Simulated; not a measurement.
# LaRh3B, r2SCAN: a self-consistent calculation at fixed positions

Program: an electronic-structure code (development build), plane waves with its own PAW datasets. The cell matches entry 1511210 of the Crystallography Open Database, at 1.011 times its volume per atom.

## Input

Lengths are in Å, energies in eV and positions fractional. Keys for the starting density, mixing and convergence are left out.

```yaml
crystal:
  lattice:
    - [4.2719148, 0.0, 0.0]
    - [0.0, 4.2719148, 0.0]
    - [0.0, 0.0, 4.2719148]
  atoms:
    - { symbol: La, position: [0.0, 0.0, 0.0] }
    - { symbol: Rh, position: [0.0, 0.5, 0.5] }
    - { symbol: Rh, position: [0.5, 0.0, 0.5] }
    - { symbol: Rh, position: [0.5, 0.5, 0.0] }
    - { symbol: B, position: [0.5, 0.5, 0.5] }
kpoints:
  mp_grid: { grid: [4, 4, 4], shift: [0.0, 0.0, 0.0] }
magnetization:
  spin_polarized: false
scf:
  occupations: { method: fermi_dirac }
  lower_state_search: "off"
hamiltonian:
  pseudopotentials: { kind: paw }
  xc: r2scan
basis:
  ecutwfc: 500
```

## Result

- Free energy: -25670.7739 eV per cell, -5134.1548 eV per atom (its zero depends on the PAW datasets)
- Energy extrapolated to zero smearing: -25670.7317 eV per cell
- Valence electrons: 65
- k-points at the start of the run: 10
- Spin: not polarised

Electrons near each atom are the smooth valence density's integral over a sphere (radii in Å: La 1.40, Rh 1.40, B 1.15). The spheres may overlap, only waves up to 11 Å⁻¹ are summed, and the values aren't ionic charges.

| Atom | Electrons |
|---|---|
| La 1 | 8.35 |
| Rh 2 | 16.44 |
| Rh 3 | 16.44 |
| Rh 4 | 16.44 |
| B 5 | 3.23 |

Long-wave Fourier components of the smooth valence density, as its integral over the cell times exp(-iG·r), in electrons:

| h k l | d, Å | Re | Im |
|---|---|---|---|
| 0 0 1 | 4.272 | -8.99 | 0.00 |
| 0 1 0 | 4.272 | -8.99 | 0.00 |
| 1 0 0 | 4.272 | -8.99 | 0.00 |
| 0 1 1 | 3.021 | -5.44 | 0.00 |
| 0 1 -1 | 3.021 | -5.44 | 0.00 |
| 1 0 1 | 3.021 | -5.44 | 0.00 |
| 1 0 -1 | 3.021 | -5.44 | 0.00 |
| 1 1 0 | 3.021 | -5.44 | 0.00 |
| 1 -1 0 | 3.021 | -5.44 | 0.00 |
| 1 1 1 | 2.466 | 28.2 | 0.00 |
| 1 1 -1 | 2.466 | 28.2 | 0.00 |
| 1 -1 1 | 2.466 | 28.2 | 0.00 |
| 1 -1 -1 | 2.466 | 28.2 | 0.00 |
| 0 0 2 | 2.136 | 24.4 | 0.00 |

This state isn't known to be the ground state.
